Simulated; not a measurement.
# Ta2Br6Ag2, PBE: a self-consistent calculation at fixed positions

Program: an electronic-structure code (development build), plane waves with its own PAW datasets. The cell is a known structure type with other elements put in, at an estimated volume. It was generated, and needn't be a real material.

## Input

Lengths are in Å, energies in eV and positions fractional. Keys for the starting density, mixing and convergence are left out.

```yaml
crystal:
  lattice:
    - [7.169207, 0.0, 0.0]
    - [-3.584604, 6.208722, 0.0]
    - [0.0, -4.139144, 5.929234]
  atoms:
    - { symbol: Ta, position: [0.0, 0.0, 0.0] }
    - { symbol: Ta, position: [0.5, 0.0, 0.5] }
    - { symbol: Br, position: [0.8108, 0.5117, 0.753] }
    - { symbol: Br, position: [0.2413, 0.0521, 0.753] }
    - { symbol: Br, position: [0.7009, 0.9422, 0.753] }
    - { symbol: Br, position: [0.7413, 0.9422, 0.253] }
    - { symbol: Br, position: [0.2009, 0.5117, 0.253] }
    - { symbol: Br, position: [0.3108, 0.0521, 0.253] }
    - { symbol: Ag, position: [0.2492, 0.4984, 0.7476] }
    - { symbol: Ag, position: [0.7492, 0.4984, 0.2476] }
kpoints:
  mp_grid: { grid: [3, 4, 3], shift: [0.0, 0.0, 0.0] }
magnetization:
  spin_polarized: false
scf:
  occupations: { method: fermi_dirac }
  lower_state_search: "off"
hamiltonian:
  pseudopotentials: { kind: paw }
  xc: pbe
basis:
  ecutwfc: 420
```

## Result

- Free energy: -51744.0154 eV per cell, -5174.4015 eV per atom (its zero depends on the PAW datasets)
- Energy extrapolated to zero smearing: -51743.8443 eV per cell
- Valence electrons: 106
- k-points at the start of the run: 19
- Spin: not polarised

Electrons near each atom are the smooth valence density's integral over a sphere (radii in Å: Ta 1.40, Br 1.40, Ag 1.40). The spheres may overlap, only waves up to 11 Å⁻¹ are summed, and the values aren't ionic charges.

| Atom | Electrons |
|---|---|
| Ta 1 | 11.22 |
| Ta 2 | 11.22 |
| Br 3 | 6.19 |
| Br 4 | 6.19 |
| Br 5 | 6.18 |
| Br 6 | 6.19 |
| Br 7 | 6.19 |
| Br 8 | 6.18 |
| Ag 9 | 17.79 |
| Ag 10 | 17.79 |

Long-wave Fourier components of the smooth valence density, as its integral over the cell times exp(-iG·r), in electrons:

| h k l | d, Å | Re | Im |
|---|---|---|---|
| 1 0 -1 | 5.091 | -3.78 | -0.79 |
| 1 -1 1 | 5.091 | -3.78 | 0.79 |
| 0 1 0 | 5.091 | -3.78 | 0.79 |
| 0 1 -2 | 3.615 | 37.4 | -1.69 |
| 1 0 1 | 3.615 | 37.4 | 1.69 |
| 1 -1 -1 | 3.615 | 37.4 | -1.69 |
| 1 1 -1 | 3.585 | 35.6 | 0.00 |
| 1 -2 1 | 3.585 | 35.6 | 0.00 |
| 2 -1 0 | 3.585 | 35.6 | 0.00 |
| 1 1 0 | 3.068 | -7.70 | 0.16 |
| 1 1 -2 | 3.068 | 7.69 | 0.16 |
| 1 -2 2 | 3.068 | -7.69 | 0.16 |
| 2 -1 1 | 3.068 | 7.69 | -0.16 |
| 2 -1 -1 | 3.068 | -7.69 | -0.16 |

This state isn't known to be the ground state.
